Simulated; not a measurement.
# Cu8H8, PBE: a self-consistent calculation at fixed positions

Program: an electronic-structure code (development build), plane waves with its own PAW datasets. The cell is strained, with displaced atoms. It was generated, and needn't be a real material.

## Input

Lengths are in Å, energies in eV and positions fractional. Keys for the starting density, mixing and convergence are left out.

```yaml
crystal:
  lattice:
    - [4.227484, 2.461386, 0.015627]
    - [-2.867703, 5.0083, 0.032679]
    - [1.396248, 2.512531, 4.653825]
  atoms:
    - { symbol: Cu, position: [0.148893, 0.282489, 0.942546] }
    - { symbol: Cu, position: [0.209584, 0.724925, 0.000621] }
    - { symbol: Cu, position: [0.648027, 0.034257, 0.025582] }
    - { symbol: Cu, position: [0.65311, 0.474581, 0.00942] }
    - { symbol: Cu, position: [0.150158, 0.39539, 0.464446] }
    - { symbol: Cu, position: [0.120724, 0.892539, 0.440894] }
    - { symbol: Cu, position: [0.578635, 0.643098, 0.484886] }
    - { symbol: Cu, position: [0.514433, 0.100973, 0.503493] }
    - { symbol: H, position: [0.454394, 0.914051, 0.434412] }
    - { symbol: H, position: [0.505001, 0.429562, 0.375408] }
    - { symbol: H, position: [0.994745, 0.163546, 0.358365] }
    - { symbol: H, position: [0.02635, 0.647046, 0.36949] }
    - { symbol: H, position: [0.349637, 0.517939, 0.905968] }
    - { symbol: H, position: [0.370747, 0.013405, 0.919387] }
    - { symbol: H, position: [0.923867, 0.27943, 0.855077] }
    - { symbol: H, position: [0.871004, 0.786375, 0.849586] }
kpoints:
  mp_grid: { grid: [4, 4, 4], shift: [0.5, 0.0, 0.5] }
magnetization:
  spin_polarized: false
scf:
  occupations: { method: fermi_dirac }
  lower_state_search: "off"
hamiltonian:
  pseudopotentials: { kind: paw }
  xc: pbe
basis:
  ecutwfc: 420
```

## Result

- Free energy: -53123.5617 eV per cell, -3320.2226 eV per atom (its zero depends on the PAW datasets)
- Energy extrapolated to zero smearing: -53123.5563 eV per cell
- Valence electrons: 160
- k-points at the start of the run: 32
- Spin: not polarised

Electrons near each atom are the smooth valence density's integral over a sphere (radii in Å: Cu 1.40, H 0.66). The spheres may overlap, only waves up to 11 Å⁻¹ are summed, and the values aren't ionic charges.

| Atom | Electrons |
|---|---|
| Cu 1 | 19.04 |
| Cu 2 | 18.90 |
| Cu 3 | 18.76 |
| Cu 4 | 18.77 |
| Cu 5 | 18.99 |
| Cu 6 | 18.83 |
| Cu 7 | 18.68 |
| Cu 8 | 18.99 |
| H 9 | 0.93 |
| H 10 | 0.77 |
| H 11 | 0.65 |
| H 12 | 0.74 |
| H 13 | 0.79 |
| H 14 | 0.69 |
| H 15 | 0.85 |
| H 16 | 0.62 |

Long-wave Fourier components of the smooth valence density, as the integral over the cell of the density times exp(-iG·r), in electrons:

| h k l | d, Å | Re | Im |
|---|---|---|---|
| 0 1 0 | 5.493 | -3.50 | -2.72 |
| 0 0 1 | 4.638 | 0.29 | -8.85 |
| 1 0 1 | 4.338 | 5.46 | 12.6 |
| 1 0 0 | 4.316 | -14.4 | -18.5 |
| 0 1 1 | 4.243 | -0.62 | -11.0 |
| 1 1 1 | 3.679 | 17.2 | -3.02 |
| 1 -1 0 | 3.647 | -6.73 | 4.84 |
| 1 1 0 | 3.186 | -3.66 | 0.54 |
| 1 -1 1 | 3.183 | -17.9 | 9.12 |
| 0 1 -1 | 3.105 | -14.5 | -4.34 |
| 0 2 1 | 2.764 | -3.09 | -8.68 |
| 0 2 0 | 2.746 | 7.82 | 0.07 |
| 1 1 2 | 2.652 | 6.04 | -1.69 |
| 1 -1 -1 | 2.630 | -7.69 | 3.45 |

This state isn't known to be the ground state.
